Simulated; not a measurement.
# Ge2Ag2La2, r2SCAN: a self-consistent calculation at fixed positions

Program: an electronic-structure code (development build), plane waves with its own PAW datasets. The cell is strained, with displaced atoms. It was generated, and needn't be a real material.

## Input

Lengths are in Å, energies in eV and positions fractional. Keys for the starting density, mixing and convergence are left out.

```yaml
crystal:
  lattice:
    - [2.273391, 3.948166, 0.000443]
    - [-2.268697, 3.945456, 0.001822]
    - [-0.002388, 0.002266, 7.900609]
  atoms:
    - { symbol: Ge, position: [0.34108, 0.371945, 0.462892] }
    - { symbol: Ge, position: [0.68031, 0.627638, 0.93041] }
    - { symbol: Ag, position: [0.343856, 0.337552, 0.988518] }
    - { symbol: Ag, position: [0.708124, 0.650476, 0.522866] }
    - { symbol: La, position: [0.986373, 0.998262, 0.234317] }
    - { symbol: La, position: [0.924673, 0.996799, 0.751512] }
kpoints:
  mp_grid: { grid: [5, 5, 3], shift: [0.0, 0.0, 0.5] }
magnetization:
  spin_polarized: false
scf:
  occupations: { method: fermi_dirac }
  lower_state_search: "off"
hamiltonian:
  pseudopotentials: { kind: paw }
  xc: r2scan
basis:
  ecutwfc: 500
```

## Result

- Free energy: -36346.4169 eV per cell, -6057.7361 eV per atom (its zero depends on the PAW datasets)
- Energy extrapolated to zero smearing: -36346.4055 eV per cell
- Valence electrons: 88
- k-points at the start of the run: 38
- Spin: not polarised

Electrons near each atom are the smooth valence density's integral over a sphere (radii in Å: Ge 1.40, Ag 1.40, La 1.40). The spheres may overlap, only waves up to 11 Å⁻¹ are summed, and the values aren't ionic charges.

| Atom | Electrons |
|---|---|
| Ge 1 | 13.03 |
| Ge 2 | 13.14 |
| Ag 3 | 18.27 |
| Ag 4 | 18.24 |
| La 5 | 8.14 |
| La 6 | 8.28 |

Long-wave Fourier components of the smooth valence density, as the integral over the cell of the density times exp(-iG·r), in electrons:

| h k l | d, Å | Re | Im |
|---|---|---|---|
| 0 0 1 | 7.901 | 0.22 | 6.45 |
| 0 0 2 | 3.950 | 34.5 | 10.6 |
| 1 1 0 | 3.947 | -11.2 | 5.80 |
| 1 0 0 | 3.939 | -12.0 | 5.93 |
| 0 1 0 | 3.935 | -20.3 | -0.47 |
| 1 1 1 | 3.532 | 7.81 | 1.21 |
| 1 1 -1 | 3.530 | -2.97 | 7.77 |
| 1 0 -1 | 3.525 | 7.09 | -5.44 |
| 1 0 1 | 3.525 | -11.3 | -9.63 |
| 0 1 1 | 3.523 | -4.04 | -11.9 |
| 0 1 -1 | 3.521 | 7.70 | -5.76 |
| 1 1 2 | 2.793 | -24.2 | -0.33 |
| 1 1 -2 | 2.791 | -21.1 | 5.11 |
| 1 0 -2 | 2.790 | -24.8 | 3.83 |

This state isn't known to be the ground state.
